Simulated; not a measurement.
# NiSnTi, PBE +U with spin-orbit coupling: a self-consistent calculation at fixed positions

Program: an electronic-structure code (development build), plane waves with its own PAW datasets. The cell is strained, with displaced atoms. It was generated, and needn't be a real material.

## Input

Lengths are in Å, energies in eV and positions fractional. Keys for the starting density, mixing and convergence are left out.

```yaml
crystal:
  lattice:
    - [0.000924, 2.993782, 2.998331]
    - [2.993104, 0.004018, 2.995238]
    - [2.9951, 2.992684, 0.002022]
  atoms:
    - { symbol: Ni, position: [0.408377, 0.494705, 0.515174], spin: 2, spin_axis: [0.70739, 0.70682, 0.00048] }
    - { symbol: Sn, position: [0.267272, 0.32505, 0.156293] }
    - { symbol: Ti, position: [0.002895, 0.035138, 0.893205], spin: 1, spin_axis: [0.70739, 0.70682, 0.00048] }
kpoints:
  mp_grid: { grid: [5, 5, 5], shift: [0.0, 0.0, 0.5] }
magnetization:
  noncollinear: true
  spin_orbit: true
scf:
  occupations: { method: fermi_dirac }
hamiltonian:
  pseudopotentials: { kind: paw_fr }
  xc: pbe
  hubbard:
    projectors: all-electron-ortho-atomic
    sites:
      - { species: Ni, l: d, u_eff: 2.31 }
      - { species: Ti, l: d, u_eff: 1.76 }
basis:
  ecutwfc: 420
```

## Result

- Free energy: -14361.8454 eV per cell, -4787.2818 eV per atom (its zero depends on the PAW datasets)
- Energy extrapolated to zero smearing: -14361.8250 eV per cell
- Valence electrons: 44
- k-points at the start of the run: 125
- Spin: spinor wavefunctions, with every site's spin moment under 0.01 μB

Electrons near each atom are the smooth valence density's integral over a sphere (radii in Å: Ni 1.38, Sn 1.40, Ti 1.40). The spheres may overlap, only waves up to 11 Å⁻¹ are summed, and the values aren't ionic charges.

| Atom | Electrons |
|---|---|
| Ni 1 | 17.97 |
| Sn 2 | 12.92 |
| Ti 3 | 10.97 |

Eigenvalues of the Hubbard occupation matrices (spin and orbital together):

- Ni 1 3d: 0.87 0.87 0.88 0.88 0.91 0.92 0.92 0.92 0.93 0.93
- Ti 3 3d: 0.20 0.20 0.27 0.27 0.30 0.30 0.34 0.34 0.36 0.36

Long-wave Fourier components of the smooth valence density, as the integral over the cell of the density times exp(-iG·r), in electrons:

| h k l | d, Å | Re | Im |
|---|---|---|---|
| 1 1 1 | 3.459 | -5.44 | 5.37 |
| 1 0 0 | 3.458 | -5.15 | -17.2 |
| 0 0 1 | 3.456 | -3.17 | -1.16 |
| 0 1 0 | 3.453 | -10.9 | -10.4 |
| 1 1 0 | 2.996 | 11.3 | 10.6 |
| 0 1 1 | 2.994 | 12.0 | 1.34 |
| 1 0 1 | 2.991 | 10.6 | 6.90 |
| 2 1 1 | 2.119 | 15.4 | 11.3 |
| 1 0 -1 | 2.118 | 16.8 | -0.02 |
| 1 2 1 | 2.117 | 19.4 | 4.31 |
| 1 1 2 | 2.117 | 17.0 | 12.2 |
| 1 -1 0 | 2.115 | 19.7 | 8.68 |
| 0 1 -1 | 2.115 | 16.8 | -7.41 |
| 2 1 0 | 1.807 | 3.39 | -6.56 |

This state isn't known to be the ground state.
